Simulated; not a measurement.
# Sc4Pt6Si4, PBE: a self-consistent calculation at fixed positions

Program: an electronic-structure code (development build), plane waves with its own PAW datasets. The cell is a slab in vacuum. It was generated, and needn't be a real material.

## Input

Lengths are in Å, energies in eV and positions fractional. Keys for the starting density, mixing and convergence are left out.

```yaml
crystal:
  lattice:
    - [8.561968, 0.0, 0.0]
    - [-8.1e-05, 3.98142, 0.0]
    - [0.0, 0.0, 17.579423]
  atoms:
    - { symbol: Sc, position: [0.16722, 0.994842, 0.263478] }
    - { symbol: Sc, position: [0.833576, 0.004512, 0.343649] }
    - { symbol: Sc, position: [0.332906, 0.000556, 0.08547] }
    - { symbol: Sc, position: [0.669141, 0.990678, 0.162478] }
    - { symbol: Pt, position: [0.403378, 0.509772, 0.191006] }
    - { symbol: Pt, position: [0.579733, 0.488851, 0.054239] }
    - { symbol: Pt, position: [0.080293, 0.496241, 0.012085] }
    - { symbol: Pt, position: [0.918627, 0.516751, 0.240442] }
    - { symbol: Pt, position: [0.99518, 0.016272, 0.126166] }
    - { symbol: Pt, position: [0.503971, 0.013075, 0.30117] }
    - { symbol: Si, position: [0.145401, 0.514659, 0.150553] }
    - { symbol: Si, position: [0.847317, 0.510872, 0.098708] }
    - { symbol: Si, position: [0.344369, 0.50956, 0.329681] }
    - { symbol: Si, position: [0.645086, 0.486792, 0.279128] }
kpoints:
  mp_grid: { grid: [2, 5, 1], shift: [0.0, 0.5, 0.0] }
magnetization:
  spin_polarized: false
scf:
  occupations: { method: fermi_dirac }
  lower_state_search: "off"
hamiltonian:
  pseudopotentials: { kind: paw }
  xc: pbe
basis:
  ecutwfc: 420
```

## Result

- Free energy: -86231.5884 eV per cell, -6159.3992 eV per atom (its zero depends on the PAW datasets)
- Energy extrapolated to zero smearing: -86231.4487 eV per cell
- Valence electrons: 168
- k-points at the start of the run: 6
- Spin: not polarised

Electrons near each atom are the smooth valence density's integral over a sphere (radii in Å: Sc 1.40, Pt 1.40, Si 1.40). The spheres may overlap, only waves up to 11 Å⁻¹ are summed, and the values aren't ionic charges.

| Atom | Electrons |
|---|---|
| Sc 1 | 9.60 |
| Sc 2 | 9.50 |
| Sc 3 | 9.51 |
| Sc 4 | 9.65 |
| Pt 5 | 17.25 |
| Pt 6 | 16.92 |
| Pt 7 | 16.83 |
| Pt 8 | 17.17 |
| Pt 9 | 17.37 |
| Pt 10 | 17.33 |
| Si 11 | 4.15 |
| Si 12 | 3.87 |
| Si 13 | 3.47 |
| Si 14 | 3.96 |

Long-wave Fourier components of the smooth valence density, as its integral over the cell times exp(-iG·r), in electrons:

| h k l | d, Å | Re | Im |
|---|---|---|---|
| 0 0 1 | 17.579 | 59.6 | -118 |
| 0 0 2 | 8.790 | -32.0 | -42.7 |
| 1 0 0 | 8.562 | 0.86 | -0.61 |
| 1 0 1 | 7.697 | 11.0 | -3.92 |
| 1 0 -1 | 7.697 | 4.63 | -12.8 |
| 1 0 2 | 6.133 | 1.30 | -8.92 |
| 1 0 -2 | 6.133 | 13.0 | -1.35 |
| 0 0 3 | 5.860 | 10.8 | -0.03 |
| 1 0 3 | 4.836 | 0.04 | 3.46 |
| 1 0 -3 | 4.836 | -5.11 | -0.11 |
| 0 0 4 | 4.395 | 11.0 | -26.3 |
| 2 0 0 | 4.281 | 35.7 | 1.28 |
| 2 0 1 | 4.159 | 32.6 | -39.5 |
| 2 0 -1 | 4.159 | 3.43 | 5.23 |

This state isn't known to be the ground state.
